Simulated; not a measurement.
# O8Mo2Hg2, r2SCAN: a self-consistent calculation at fixed positions

Program: an electronic-structure code (development build), plane waves with its own PAW datasets. The cell is disordered. It was generated, and needn't be a real material.

## Input

Lengths are in Å, energies in eV and positions fractional. Keys for the starting density, mixing and convergence are left out.

```yaml
crystal:
  lattice:
    - [5.946327, 0.61334, 0.120037]
    - [0.319662, 5.897933, 0.523857]
    - [-0.146727, -0.674128, 4.652694]
  atoms:
    - { symbol: O, position: [0.065348, 0.796049, 0.295668] }
    - { symbol: O, position: [0.036228, 0.467157, 0.238675] }
    - { symbol: O, position: [0.620624, 0.314261, 0.638966] }
    - { symbol: O, position: [0.674677, 0.2409, 0.150626] }
    - { symbol: O, position: [0.421579, 0.205983, 0.894764] }
    - { symbol: O, position: [0.888319, 0.154074, 0.456199] }
    - { symbol: O, position: [0.798521, 0.457556, 0.928065] }
    - { symbol: O, position: [0.019542, 0.17999, 0.94952] }
    - { symbol: Mo, position: [0.312321, 0.112966, 0.382949] }
    - { symbol: Mo, position: [0.16902, 0.576094, 0.756238] }
    - { symbol: Hg, position: [0.526276, 0.619984, 0.324196] }
    - { symbol: Hg, position: [0.723486, 0.868422, 0.914121] }
kpoints:
  mp_grid: { grid: [3, 3, 4], shift: [0.0, 0.0, 0.5] }
magnetization:
  spin_polarized: false
scf:
  occupations: { method: fermi_dirac }
  lower_state_search: "off"
hamiltonian:
  pseudopotentials: { kind: paw }
  xc: r2scan
basis:
  ecutwfc: 500
```

## Result

- Free energy: -42103.2923 eV per cell, -3508.6077 eV per atom (its zero depends on the PAW datasets)
- Energy extrapolated to zero smearing: -42103.0957 eV per cell
- Valence electrons: 116
- k-points at the start of the run: 18
- Spin: not polarised

Electrons near each atom are the smooth valence density's integral over a sphere (radii in Å: O 0.95, Mo 1.40, Hg 1.40). The spheres may overlap, only waves up to 11 Å⁻¹ are summed, and the values aren't ionic charges.

| Atom | Electrons |
|---|---|
| O 1 | 5.34 |
| O 2 | 5.32 |
| O 3 | 5.33 |
| O 4 | 5.35 |
| O 5 | 5.40 |
| O 6 | 5.25 |
| O 7 | 5.31 |
| O 8 | 5.28 |
| Mo 9 | 11.86 |
| Mo 10 | 11.88 |
| Hg 11 | 18.52 |
| Hg 12 | 18.43 |

Long-wave Fourier components of the smooth valence density, as its integral over the cell times exp(-iG·r), in electrons:

| h k l | d, Å | Re | Im |
|---|---|---|---|
| 1 0 0 | 5.904 | -8.30 | 10.0 |
| 0 1 0 | 5.848 | -6.33 | -0.22 |
| 0 0 1 | 4.695 | 6.57 | -7.53 |
| 1 1 0 | 4.523 | -2.99 | 2.65 |
| 1 -1 0 | 3.864 | 5.92 | 6.99 |
| 0 1 -1 | 3.761 | 2.62 | 0.57 |
| 1 0 -1 | 3.706 | 10.6 | 9.78 |
| 1 0 1 | 3.644 | 1.50 | 23.2 |
| 0 1 1 | 3.569 | 6.67 | 4.72 |
| 1 1 -1 | 3.350 | 4.14 | 18.5 |
| 1 1 1 | 3.172 | -33.1 | -0.73 |
| 1 -1 1 | 3.019 | -4.54 | 0.11 |
| 2 0 0 | 2.952 | -0.79 | -12.6 |
| 1 -1 -1 | 2.949 | 3.93 | 12.3 |

This state isn't known to be the ground state.
